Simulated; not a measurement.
# Y2C2I2, PBE: a self-consistent calculation at fixed positions

Program: an electronic-structure code (development build), plane waves with its own PAW datasets. The cell is strained, with displaced atoms. It was generated, and needn't be a real material.

## Input

Lengths are in Å, energies in eV and positions fractional. Keys for the starting density, mixing and convergence are left out.

```yaml
crystal:
  lattice:
    - [0.001526, 3.870902, 4.0e-05]
    - [3.556196, -1.934035, 0.002569]
    - [0.529252, 0.000107, -10.312248]
  atoms:
    - { symbol: "Y", position: [0.163831, 0.292664, 0.856398] }
    - { symbol: "Y", position: [0.840694, 0.719624, 0.118444] }
    - { symbol: C, position: [0.424595, 0.851013, 0.965339] }
    - { symbol: C, position: [0.576655, 0.13363, 0.032182] }
    - { symbol: I, position: [0.197243, 0.379601, 0.327015] }
    - { symbol: I, position: [0.874091, 0.637292, 0.666485] }
kpoints:
  mp_grid: { grid: [5, 5, 2], shift: [0.0, 0.5, 0.0] }
magnetization:
  spin_polarized: false
scf:
  occupations: { method: fermi_dirac }
  lower_state_search: "off"
hamiltonian:
  pseudopotentials: { kind: paw }
  xc: pbe
basis:
  ecutwfc: 420
```

## Result

- Free energy: -23229.8094 eV per cell, -3871.6349 eV per atom (its zero depends on the PAW datasets)
- Energy extrapolated to zero smearing: -23229.7805 eV per cell
- Valence electrons: 64
- k-points at the start of the run: 26
- Spin: not polarised

Electrons near each atom are the smooth valence density's integral over a sphere (radii in Å: Y 1.40, C 1.06, I 1.40). The spheres may overlap, only waves up to 11 Å⁻¹ are summed, and the values aren't ionic charges.

| Atom | Electrons |
|---|---|
| Y 1 | 8.99 |
| Y 2 | 9.01 |
| C 3 | 4.43 |
| C 4 | 4.42 |
| I 5 | 15.15 |
| I 6 | 15.19 |

Long-wave Fourier components of the smooth valence density, as its integral over the cell times exp(-iG·r), in electrons:

| h k l | d, Å | Re | Im |
|---|---|---|---|
| 0 0 1 | 10.313 | 5.64 | 0.80 |
| 0 0 2 | 5.156 | -9.89 | -0.65 |
| 0 1 0 | 3.552 | -15.4 | 1.13 |
| 0 0 3 | 3.438 | 17.7 | -0.76 |
| 0 1 1 | 3.412 | 2.13 | 0.62 |
| 1 0 0 | 3.400 | 13.0 | -2.69 |
| 1 -1 0 | 3.398 | 9.07 | -0.49 |
| 0 1 -1 | 3.308 | 15.1 | -0.17 |
| 1 0 1 | 3.253 | -13.9 | 5.11 |
| 1 -1 -1 | 3.251 | -13.3 | 3.62 |
| 1 0 -1 | 3.206 | 2.21 | -2.23 |
| 1 -1 1 | 3.204 | 9.93 | -2.16 |
| 0 1 2 | 2.997 | 31.1 | 1.06 |
| 1 0 2 | 2.871 | 13.5 | -0.40 |

This state isn't known to be the ground state.
